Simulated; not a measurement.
# Bi2Fe2O6, r2SCAN: a self-consistent calculation at fixed positions

Program: an electronic-structure code (development build), plane waves with its own PAW datasets. The cell matches entry 4336775 of the Crystallography Open Database, at 1.027 times its volume per atom.

## Input

Lengths are in Å, energies in eV and positions fractional. Keys for the starting density, mixing and convergence are left out.

```yaml
crystal:
  lattice:
    - [2.81484218, 1.6251535, 4.6654365]
    - [-2.81484218, 1.6251535, 4.6654365]
    - [0.0, -3.250307, 4.6654365]
  atoms:
    - { symbol: Bi, position: [0.0, 0.0, 0.0] }
    - { symbol: Bi, position: [0.5, 0.5, 0.5] }
    - { symbol: Fe, position: [0.2208, 0.2208, 0.2208] }
    - { symbol: Fe, position: [0.7208, 0.7208, 0.7208] }
    - { symbol: O, position: [0.3977, 0.5231, 0.9343] }
    - { symbol: O, position: [0.9343, 0.3977, 0.5231] }
    - { symbol: O, position: [0.5231, 0.9343, 0.3977] }
    - { symbol: O, position: [0.4343, 0.0231, 0.8977] }
    - { symbol: O, position: [0.0231, 0.8977, 0.4343] }
    - { symbol: O, position: [0.8977, 0.4343, 0.0231] }
kpoints:
  mp_grid: { grid: [4, 4, 4], shift: [0.5, 0.5, 0.5] }
magnetization:
  spin_polarized: false
scf:
  occupations: { method: fermi_dirac }
  lower_state_search: "off"
hamiltonian:
  pseudopotentials: { kind: paw }
  xc: r2scan
basis:
  ecutwfc: 500
```

## Result

- Free energy: -37200.6178 eV per cell, -3720.0618 eV per atom (its zero depends on the PAW datasets)
- Energy extrapolated to zero smearing: -37200.4663 eV per cell
- Valence electrons: 98
- k-points at the start of the run: 10
- Spin: not polarised

Electrons near each atom are the smooth valence density's integral over a sphere (radii in Å: Bi 1.40, Fe 1.40, O 0.95). The spheres may overlap, only waves up to 11 Å⁻¹ are summed, and the values aren't ionic charges.

| Atom | Electrons |
|---|---|
| Bi 1 | 12.57 |
| Bi 2 | 12.57 |
| Fe 3 | 15.93 |
| Fe 4 | 15.93 |
| O 5 | 5.65 |
| O 6 | 5.65 |
| O 7 | 5.65 |
| O 8 | 5.65 |
| O 9 | 5.65 |
| O 10 | 5.65 |

Long-wave Fourier components of the smooth valence density, as its integral over the cell times exp(-iG·r), in electrons:

| h k l | d, Å | Re | Im |
|---|---|---|---|
| 0 1 1 | 4.000 | -10.1 | -15.9 |
| 1 1 0 | 4.000 | -10.1 | -15.9 |
| 1 0 1 | 4.000 | -10.1 | -15.9 |
| 1 2 1 | 2.843 | 26.8 | 8.51 |
| 2 1 1 | 2.843 | 26.8 | 8.51 |
| 1 1 2 | 2.843 | 26.8 | 8.51 |
| 0 1 -1 | 2.815 | 26.8 | 0.00 |
| 1 0 -1 | 2.815 | 26.8 | 0.00 |
| 1 -1 0 | 2.815 | 26.8 | 0.00 |
| 0 1 2 | 2.410 | -8.77 | 6.74 |
| 0 2 1 | 2.410 | 8.77 | -6.74 |
| 1 2 0 | 2.410 | -8.77 | 6.74 |
| 2 0 1 | 2.410 | -8.77 | 6.74 |
| 2 1 0 | 2.410 | 8.77 | -6.74 |

This state isn't known to be the ground state.
